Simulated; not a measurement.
# O6B2Ba2Na4, r2SCAN: a self-consistent calculation at fixed positions

Program: an electronic-structure code (development build), plane waves with its own PAW datasets. The cell is a known structure type with other elements put in, at an estimated volume. It was generated, and needn't be a real material.

## Input

Lengths are in Å, energies in eV and positions fractional. Keys for the starting density, mixing and convergence are left out.

```yaml
crystal:
  lattice:
    - [6.016415, 0.0, 0.0]
    - [0.0, 5.568208, 0.0]
    - [0.0, 0.0, 5.380126]
  atoms:
    - { symbol: O, position: [0.25, 0.9556, 0.6512] }
    - { symbol: O, position: [0.25, 0.5444, 0.6512] }
    - { symbol: O, position: [0.75, 0.0444, 0.3488] }
    - { symbol: O, position: [0.75, 0.4556, 0.3488] }
    - { symbol: B, position: [0.25, 0.75, 0.7817] }
    - { symbol: B, position: [0.75, 0.25, 0.2183] }
    - { symbol: O, position: [0.25, 0.75, 0.0279] }
    - { symbol: O, position: [0.75, 0.25, 0.9721] }
    - { symbol: Ba, position: [0.75, 0.75, 0.8694] }
    - { symbol: Ba, position: [0.25, 0.25, 0.1306] }
    - { symbol: Na, position: [0.482, 0.75, 0.3581] }
    - { symbol: Na, position: [0.018, 0.75, 0.3581] }
    - { symbol: Na, position: [0.982, 0.25, 0.6419] }
    - { symbol: Na, position: [0.518, 0.25, 0.6419] }
kpoints:
  mp_grid: { grid: [3, 3, 4], shift: [0.0, 0.5, 0.5] }
magnetization:
  spin_polarized: false
scf:
  occupations: { method: fermi_dirac }
  lower_state_search: "off"
hamiltonian:
  pseudopotentials: { kind: paw }
  xc: r2scan
basis:
  ecutwfc: 500
```

## Result

- Free energy: -21618.8928 eV per cell, -1544.2066 eV per atom (its zero depends on the PAW datasets)
- Energy extrapolated to zero smearing: -21618.8078 eV per cell
- Valence electrons: 98
- k-points at the start of the run: 8
- Spin: not polarised

Electrons near each atom are the smooth valence density's integral over a sphere (radii in Å: O 0.95, B 1.15, Ba 1.40, Na 1.40). The spheres may overlap, only waves up to 11 Å⁻¹ are summed, and the values aren't ionic charges.

| Atom | Electrons |
|---|---|
| O 1 | 5.92 |
| O 2 | 5.92 |
| O 3 | 5.92 |
| O 4 | 5.92 |
| B 5 | 5.98 |
| B 6 | 5.98 |
| O 7 | 5.94 |
| O 8 | 5.94 |
| Ba 9 | 7.48 |
| Ba 10 | 7.48 |
| Na 11 | 8.59 |
| Na 12 | 8.59 |
| Na 13 | 8.59 |
| Na 14 | 8.59 |

Long-wave Fourier components of the smooth valence density, as its integral over the cell times exp(-iG·r), in electrons:

| h k l | d, Å | Re | Im |
|---|---|---|---|
| 0 0 1 | 5.380 | -11.7 | 0.00 |
| 1 1 0 | 4.087 | 12.6 | 0.00 |
| 1 -1 0 | 4.087 | -12.6 | 0.00 |
| 1 0 1 | 4.011 | 8.39 | 0.00 |
| 1 0 -1 | 4.011 | -8.39 | 0.00 |
| 0 1 1 | 3.869 | 9.39 | 0.00 |
| 0 1 -1 | 3.869 | -9.39 | 0.00 |
| 1 1 1 | 3.254 | -0.47 | 0.00 |
| 1 1 -1 | 3.254 | -0.47 | 0.00 |
| 1 -1 1 | 3.254 | 0.47 | 0.00 |
| 1 -1 -1 | 3.254 | 0.47 | 0.00 |
| 2 0 0 | 3.008 | -10.6 | 0.00 |
| 0 2 0 | 2.784 | -27.4 | 0.00 |
| 0 0 2 | 2.690 | -4.93 | 0.00 |

This state isn't known to be the ground state.
